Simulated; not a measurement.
# Fe6F8, r2SCAN: a self-consistent calculation at fixed positions

Program: an electronic-structure code (development build), plane waves with its own PAW datasets. The cell is a known structure type with other elements put in, at an estimated volume. It was generated, and needn't be a real material.

## Input

Lengths are in Å, energies in eV and positions fractional. Keys for the starting density, mixing and convergence are left out.

```yaml
crystal:
  lattice:
    - [0.0, 4.450829, 4.450829]
    - [4.450829, 0.0, 4.450829]
    - [4.450829, 4.450829, 0.0]
  atoms:
    - { symbol: Fe, position: [0.125, 0.125, 0.125] }
    - { symbol: Fe, position: [0.875, 0.875, 0.875] }
    - { symbol: Fe, position: [0.5, 0.5, 0.5] }
    - { symbol: Fe, position: [0.0, 0.5, 0.5] }
    - { symbol: Fe, position: [0.5, 0.5, 0.0] }
    - { symbol: Fe, position: [0.5, 0.0, 0.5] }
    - { symbol: F, position: [0.2534, 0.2534, 0.2534] }
    - { symbol: F, position: [0.2602, 0.7466, 0.7466] }
    - { symbol: F, position: [0.2534, 0.2534, 0.7398] }
    - { symbol: F, position: [0.7466, 0.2602, 0.7466] }
    - { symbol: F, position: [0.7398, 0.2534, 0.2534] }
    - { symbol: F, position: [0.7466, 0.7466, 0.7466] }
    - { symbol: F, position: [0.2534, 0.7398, 0.2534] }
    - { symbol: F, position: [0.7466, 0.7466, 0.2602] }
kpoints:
  mp_grid: { grid: [4, 4, 4], shift: [0.0, 0.0, 0.0] }
magnetization:
  spin_polarized: false
scf:
  occupations: { method: fermi_dirac }
  lower_state_search: "off"
hamiltonian:
  pseudopotentials: { kind: paw }
  xc: r2scan
basis:
  ecutwfc: 500
```

## Result

- Free energy: -33375.7398 eV per cell, -2383.9814 eV per atom (its zero depends on the PAW datasets)
- Energy extrapolated to zero smearing: -33375.3842 eV per cell
- Valence electrons: 152
- k-points at the start of the run: 8
- Spin: not polarised

Electrons near each atom are the smooth valence density's integral over a sphere (radii in Å: Fe 1.40, F 0.96). The spheres may overlap, only waves up to 11 Å⁻¹ are summed, and the values aren't ionic charges.

| Atom | Electrons |
|---|---|
| Fe 1 | 15.65 |
| Fe 2 | 15.65 |
| Fe 3 | 15.23 |
| Fe 4 | 15.23 |
| Fe 5 | 15.23 |
| Fe 6 | 15.23 |
| F 7 | 6.73 |
| F 8 | 6.73 |
| F 9 | 6.73 |
| F 10 | 6.73 |
| F 11 | 6.73 |
| F 12 | 6.73 |
| F 13 | 6.73 |
| F 14 | 6.73 |

Long-wave Fourier components of the smooth valence density, as its integral over the cell times exp(-iG·r), in electrons:

| h k l | d, Å | Re | Im |
|---|---|---|---|
| 0 0 1 | 5.139 | -9.78 | 0.00 |
| 0 1 0 | 5.139 | -9.78 | 0.00 |
| 1 0 0 | 5.139 | -9.78 | 0.00 |
| 1 1 1 | 5.139 | 9.78 | 0.00 |
| 1 2 1 | 3.147 | -23.5 | 0.00 |
| 2 1 1 | 3.147 | -23.5 | 0.00 |
| 0 1 -1 | 3.147 | 23.5 | 0.00 |
| 1 0 -1 | 3.147 | 23.5 | 0.00 |
| 1 1 2 | 3.147 | -23.5 | 0.00 |
| 1 -1 0 | 3.147 | 23.5 | 0.00 |
| 1 1 -1 | 2.684 | 36.1 | 0.00 |
| 1 2 0 | 2.684 | -36.1 | 0.00 |
| 1 2 2 | 2.684 | -36.1 | 0.00 |
| 2 1 0 | 2.684 | -36.1 | 0.00 |

This state isn't known to be the ground state.
